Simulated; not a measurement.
# KP2Zn2, a composed functional: a self-consistent calculation at fixed positions

Program: an electronic-structure code (development build), plane waves with its own PAW datasets. The cell is a known structure type with other elements put in, then strained and with its atoms displaced. It was generated, and needn't be a real material.

## Input

Lengths are in Å, energies in eV and positions fractional. Keys for the starting density, mixing and convergence are left out.

```yaml
crystal:
  lattice:
    - [0.010785, 4.021466, -0.000149]
    - [4.042083, 0.010785, 0.006472]
    - [2.015783, 2.016371, -6.631093]
  atoms:
    - { symbol: K, position: [0.961028, 0.005138, 0.969947] }
    - { symbol: P, position: [0.333129, 0.361744, 0.248662] }
    - { symbol: P, position: [0.650603, 0.632435, 0.702023] }
    - { symbol: Zn, position: [0.702255, 0.229694, 0.51867] }
    - { symbol: Zn, position: [0.208838, 0.759427, 0.537417] }
kpoints:
  mp_grid: { grid: [5, 5, 3], shift: [0.5, 0.5, 0.5] }
magnetization:
  spin_polarized: false
scf:
  occupations: { method: fermi_dirac }
  lower_state_search: "off"
hamiltonian:
  pseudopotentials: { kind: paw }
  xc: { exchange: r2scan, correlation: pbe }
basis:
  ecutwfc: 500
```

## Result

- Free energy: -9712.2949 eV per cell, -1942.4590 eV per atom (its zero depends on the PAW datasets)
- Energy extrapolated to zero smearing: -9712.2456 eV per cell
- Valence electrons: 43
- k-points at the start of the run: 38
- Spin: not polarised

Electrons near each atom are the smooth valence density's integral over a sphere (radii in Å: K 1.40, P 1.39, Zn 1.40). The spheres may overlap, only waves up to 11 Å⁻¹ are summed, and the values aren't ionic charges.

| Atom | Electrons |
|---|---|
| K 1 | 7.86 |
| P 2 | 4.22 |
| P 3 | 4.76 |
| Zn 4 | 11.33 |
| Zn 5 | 11.41 |

Long-wave Fourier components of the smooth valence density, as its integral over the cell times exp(-iG·r), in electrons:

| h k l | d, Å | Re | Im |
|---|---|---|---|
| 0 0 1 | 6.634 | -15.1 | 5.04 |
| 0 1 0 | 3.870 | 4.17 | -0.17 |
| 0 1 1 | 3.863 | -0.40 | 0.70 |
| 1 0 1 | 3.849 | 2.93 | 1.81 |
| 1 0 0 | 3.849 | 2.51 | 1.29 |
| 0 0 2 | 3.317 | 17.6 | -5.34 |
| 0 1 -1 | 2.989 | 7.27 | -1.57 |
| 0 1 2 | 2.979 | 10.9 | 1.51 |
| 1 0 2 | 2.975 | 4.26 | 3.97 |
| 1 0 -1 | 2.975 | 7.57 | -0.31 |
| 1 1 1 | 2.858 | -8.47 | 0.36 |
| 1 -1 0 | 2.843 | -8.08 | -2.59 |
| 1 1 0 | 2.627 | 18.3 | 5.59 |
| 1 1 2 | 2.623 | 18.7 | 1.90 |

This state isn't known to be the ground state.
